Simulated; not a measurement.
# IrTl2, PBE: a self-consistent calculation at fixed positions

Program: an electronic-structure code (development build), plane waves with its own PAW datasets. The cell is a known structure type with other elements put in, then strained and with its atoms displaced. It was generated, and needn't be a real material.

## Input

Lengths are in Å, energies in eV and positions fractional. Keys for the starting density, mixing and convergence are left out.

```yaml
crystal:
  lattice:
    - [-0.048813, 3.499561, -9.1e-05]
    - [3.292609, -0.048813, -0.052083]
    - [1.722462, 1.725549, -6.417715]
  atoms:
    - { symbol: Ir, position: [0.016696, 0.993053, 0.997817] }
    - { symbol: Tl, position: [0.349035, 0.346086, 0.253835] }
    - { symbol: Tl, position: [0.663271, 0.67563, 0.704978] }
kpoints:
  mp_grid: { grid: [5, 6, 3], shift: [0.5, 0.0, 0.5] }
magnetization:
  spin_polarized: false
scf:
  occupations: { method: fermi_dirac }
  lower_state_search: "off"
hamiltonian:
  pseudopotentials: { kind: paw }
  xc: pbe
basis:
  ecutwfc: 420
```

## Result

- Free energy: -34822.0472 eV per cell, -11607.3491 eV per atom (its zero depends on the PAW datasets)
- Energy extrapolated to zero smearing: -34822.0088 eV per cell
- Valence electrons: 43
- k-points at the start of the run: 46
- Spin: not polarised

Electrons near each atom are the smooth valence density's integral over a sphere (radii in Å: Ir 1.40, Tl 1.40). The spheres may overlap, only waves up to 11 Å⁻¹ are summed, and the values aren't ionic charges.

| Atom | Electrons |
|---|---|
| Ir 1 | 15.72 |
| Tl 2 | 11.31 |
| Tl 3 | 11.25 |

Long-wave Fourier components of the smooth valence density, as its integral over the cell times exp(-iG·r), in electrons:

| h k l | d, Å | Re | Im |
|---|---|---|---|
| 0 0 1 | 6.389 | 11.6 | -0.23 |
| 1 0 1 | 3.375 | -0.37 | -2.07 |
| 1 0 0 | 3.374 | 2.51 | -0.83 |
| 0 1 1 | 3.211 | -0.78 | -0.10 |
| 0 0 2 | 3.195 | -3.05 | -3.31 |
| 0 1 0 | 3.162 | 3.08 | 0.98 |
| 1 0 2 | 2.704 | 18.1 | 1.38 |
| 1 0 -1 | 2.703 | 19.8 | -2.92 |
| 0 1 2 | 2.645 | 17.3 | 2.29 |
| 0 1 -1 | 2.565 | 18.7 | -1.82 |
| 1 -1 0 | 2.432 | 18.3 | -0.85 |
| 1 1 1 | 2.363 | 17.2 | -0.15 |
| 1 -1 -1 | 2.290 | 6.02 | -1.06 |
| 1 -1 1 | 2.256 | 5.03 | -1.25 |

This state isn't known to be the ground state.
